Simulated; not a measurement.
# Rh4Ge2Er4, PBE: a self-consistent calculation at fixed positions

Program: an electronic-structure code (development build), plane waves with its own PAW datasets. The system is an isolated atom, molecule or cluster in a periodic box.

## Input

Lengths are in Å, energies in eV and positions fractional. Keys for the starting density, mixing and convergence are left out.

```yaml
crystal:
  lattice:
    - [12.362988, 0.0, 0.0]
    - [0.0, 12.108046, 0.0]
    - [0.0, 0.0, 11.926383]
  atoms:
    - { symbol: Rh, position: [0.711673506, 0.484587214, 0.590372968] }
    - { symbol: Rh, position: [0.500993042, 0.484785498, 0.701118342] }
    - { symbol: Ge, position: [0.533584633, 0.453294227, 0.505231221] }
    - { symbol: Er, position: [0.563296211, 0.705602613, 0.563728401] }
    - { symbol: Ge, position: [0.460342292, 0.585671591, 0.356311712] }
    - { symbol: Rh, position: [0.436592924, 0.298119358, 0.568617234] }
    - { symbol: Er, position: [0.288326494, 0.519971539, 0.5436199] }
    - { symbol: Rh, position: [0.641943382, 0.294397387, 0.457356027] }
    - { symbol: Er, position: [0.703227765, 0.517512865, 0.317751713] }
    - { symbol: Er, position: [0.430250639, 0.333936576, 0.298881658] }
kpoints:
  mp_grid: { grid: [1, 1, 1], shift: [0.0, 0.0, 0.0] }
magnetization:
  spin_polarized: false
scf:
  occupations: { method: fermi_dirac }
  lower_state_search: "off"
hamiltonian:
  pseudopotentials: { kind: paw }
  xc: pbe
basis:
  ecutwfc: 420
```

## Result

- Free energy: -82535.6637 eV per cell, -8253.5664 eV per atom (its zero depends on the PAW datasets)
- Energy extrapolated to zero smearing: -82534.1877 eV per cell
- Valence electrons: 184
- k-points at the start of the run: 1
- Spin: not polarised

Electrons near each atom are the smooth valence density's integral over a sphere (radii in Å: Rh 1.40, Ge 1.40, Er 1.40). The spheres may overlap, only waves up to 11 Å⁻¹ are summed, and the values aren't ionic charges.

| Atom | Electrons |
|---|---|
| Rh 1 | 15.97 |
| Rh 2 | 16.00 |
| Ge 3 | 13.45 |
| Er 4 | 19.92 |
| Ge 5 | 12.81 |
| Rh 6 | 16.02 |
| Er 7 | 19.91 |
| Rh 8 | 15.99 |
| Er 9 | 19.92 |
| Er 10 | 19.92 |

Long-wave Fourier components of the smooth valence density, as its integral over the cell times exp(-iG·r), in electrons:

| h k l | d, Å | Re | Im |
|---|---|---|---|
| 1 0 0 | 12.363 | -123 | 21.1 |
| 0 1 0 | 12.108 | -126 | -24.8 |
| 0 0 1 | 11.926 | -127 | -8.53 |
| 1 1 0 | 8.650 | 71.7 | 4.76 |
| 1 -1 0 | 8.650 | 80.8 | -34.1 |
| 1 0 1 | 8.583 | 89.1 | -10.6 |
| 1 0 -1 | 8.583 | 75.9 | -17.3 |
| 0 1 1 | 8.497 | 70.2 | 18.7 |
| 0 1 -1 | 8.497 | 96.0 | 9.67 |
| 1 1 1 | 7.002 | -46.4 | -4.63 |
| 1 1 -1 | 7.002 | -51.5 | -3.90 |
| 1 -1 1 | 7.002 | -65.9 | 13.8 |
| 1 -1 -1 | 7.002 | -26.6 | 16.5 |
| 2 0 0 | 6.181 | 24.7 | -10.9 |

This state isn't known to be the ground state.
